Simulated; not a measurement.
# HTm, HSE06: a self-consistent calculation at fixed positions

Program: an electronic-structure code (development build), plane waves with its own PAW datasets. The cell is a known structure type with other elements put in, then strained and with its atoms displaced. It was generated, and needn't be a real material.

## Input

Lengths are in Å, energies in eV and positions fractional. Keys for the starting density, mixing and convergence are left out.

```yaml
crystal:
  lattice:
    - [3.091452, -0.009913, 0.002856]
    - [-0.009913, 3.092399, -0.000346]
    - [0.002856, -0.000346, 3.086421]
  atoms:
    - { symbol: H, position: [0.983847, 0.031929, 0.976707], spin: 0.0 }
    - { symbol: Tm, position: [0.49438, 0.503009, 0.512378], spin: 1.4 }
  symmetry: { detect: false, time_reversal: true }
kpoints:
  mp_grid: { grid: [4, 4, 4], shift: [0, 0, 0] }
magnetization:
  spin_polarized: true
scf:
  occupations: { method: methfessel_paxton, width: 0.0341 }
hamiltonian:
  pseudopotentials: { kind: paw }
  xc: hse06
basis:
  ecutwfc: 420
```

## Result

The hybrid ran on the mesh above. Its free energy and density were then corrected to a 6×6×6 mesh, by adding the change that a PBE run showed between the two meshes.

- Free energy: -12925.9390 eV per cell, -6462.9695 eV per atom (its zero depends on the PAW datasets)
- Valence electrons: 24
- k-points at the start of the run: 36
- Spin: collinear
- Total spin moment of the cell: about 1.1 μB

Electrons near each atom are the smooth valence density's integral over a sphere (radii in Å: H 0.66, Tm 1.40). The spheres may overlap, only waves up to 11 Å⁻¹ are summed, and the values aren't ionic charges. The spin moments are the program's own, from other spheres that don't overlap.

| Atom | Electrons | Spin moment, μB |
|---|---|---|
| H 1 | 0.60 | 0.01 |
| Tm 2 | 21.15 | 1.07 |

Long-wave Fourier components of the smooth valence density, as its integral over the cell times exp(-iG·r), in electrons:

| h k l | d, Å | Re | Im |
|---|---|---|---|
| 0 1 0 | 3.092 | -15.4 | 0.15 |
| 1 0 0 | 3.091 | -15.4 | -0.49 |
| 0 0 1 | 3.086 | -15.3 | 1.37 |
| 1 -1 0 | 2.193 | 13.3 | 0.85 |
| 1 0 1 | 2.186 | 13.2 | -0.41 |
| 0 1 -1 | 2.185 | 13.2 | 0.57 |
| 0 1 1 | 2.184 | 13.2 | -1.25 |
| 1 0 -1 | 2.182 | 13.1 | 1.41 |
| 1 1 0 | 2.179 | 13.2 | 0.16 |
| 1 -1 1 | 1.789 | -10.1 | 0.39 |
| 1 -1 -1 | 1.787 | -9.99 | -1.32 |
| 1 1 1 | 1.781 | -10.0 | 0.65 |
| 1 1 -1 | 1.779 | -10.0 | -1.05 |
| 0 2 0 | 1.546 | 8.88 | -0.42 |

This state isn't known to be the ground state. A hybrid can settle in a wrong state on a partly filled d or f shell, so these values are doubtful.
